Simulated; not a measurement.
# Na2Se4As2K4, r2SCAN: a self-consistent calculation at fixed positions

Program: an electronic-structure code (development build), plane waves with its own PAW datasets. The cell is a known structure type with other elements put in, at an estimated volume, with no exact symmetry. It was generated, and needn't be a real material.

## Input

Lengths are in Å, energies in eV and positions fractional. Keys for the starting density, mixing and convergence are left out.

```yaml
crystal:
  lattice:
    - [-0.06319351, -0.25137924, 6.94087663]
    - [6.58736215, 0.0969349, -0.06308173]
    - [3.43471205, 7.90019196, -3.78527173]
  atoms:
    - { symbol: Na, position: [0.221504, 0.018518, 0.953189] }
    - { symbol: Na, position: [0.75267, 0.957486, 0.012038] }
    - { symbol: Se, position: [0.601652, 0.613989, 0.218198] }
    - { symbol: Se, position: [0.33071, 0.391807, 0.755717] }
    - { symbol: Se, position: [0.905904, 0.835957, 0.808557] }
    - { symbol: Se, position: [0.058508, 0.20729, 0.188547] }
    - { symbol: As, position: [0.71122, 0.5347, 0.975236] }
    - { symbol: As, position: [0.215664, 0.479249, 0.008495] }
    - { symbol: K, position: [0.834129, 0.409109, 0.663655] }
    - { symbol: K, position: [0.19078, 0.600841, 0.354037] }
    - { symbol: K, position: [0.687562, 0.071184, 0.308216] }
    - { symbol: K, position: [0.335857, 0.913804, 0.643247] }
kpoints:
  mp_grid: { grid: [3, 3, 3], shift: [0.5, 0.5, 0.5] }
magnetization:
  spin_polarized: false
scf:
  occupations: { method: fermi_dirac }
  lower_state_search: "off"
hamiltonian:
  pseudopotentials: { kind: paw }
  xc: r2scan
basis:
  ecutwfc: 500
```

## Result

- Free energy: -40795.0609 eV per cell, -3399.5884 eV per atom (its zero depends on the PAW datasets)
- Energy extrapolated to zero smearing: -40794.9244 eV per cell
- Valence electrons: 148
- k-points at the start of the run: 14
- Spin: not polarised

Electrons near each atom are the smooth valence density's integral over a sphere (radii in Å: Na 1.40, Se 1.40, As 1.40, K 1.40). The spheres may overlap, only waves up to 11 Å⁻¹ are summed, and the values aren't ionic charges.

| Atom | Electrons |
|---|---|
| Na 1 | 8.37 |
| Na 2 | 8.29 |
| Se 3 | 14.94 |
| Se 4 | 14.97 |
| Se 5 | 15.02 |
| Se 6 | 15.00 |
| As 7 | 13.78 |
| As 8 | 13.83 |
| K 9 | 7.84 |
| K 10 | 7.84 |
| K 11 | 7.84 |
| K 12 | 7.84 |

Long-wave Fourier components of the smooth valence density, as its integral over the cell times exp(-iG·r), in electrons:

| h k l | d, Å | Re | Im |
|---|---|---|---|
| 0 0 1 | 7.708 | 42.0 | 2.96 |
| 1 0 -1 | 6.496 | -1.73 | 1.32 |
| 1 0 0 | 6.154 | 7.78 | -1.16 |
| 0 1 1 | 6.117 | -13.8 | 2.72 |
| 0 1 0 | 5.995 | -20.7 | 2.17 |
| 1 -1 -1 | 4.814 | 2.82 | -0.28 |
| 1 1 0 | 4.732 | -4.52 | -1.05 |
| 1 0 -2 | 4.278 | 3.45 | -4.21 |
| 1 -1 -2 | 4.219 | -30.7 | -11.6 |
| 0 1 2 | 4.107 | -13.4 | 9.18 |
| 1 1 -1 | 4.087 | 16.4 | 3.67 |
| 0 1 -1 | 3.998 | -2.28 | -0.05 |
| 1 0 1 | 3.991 | 15.3 | 7.34 |
| 1 1 1 | 3.981 | -29.2 | -6.69 |

This state isn't known to be the ground state.
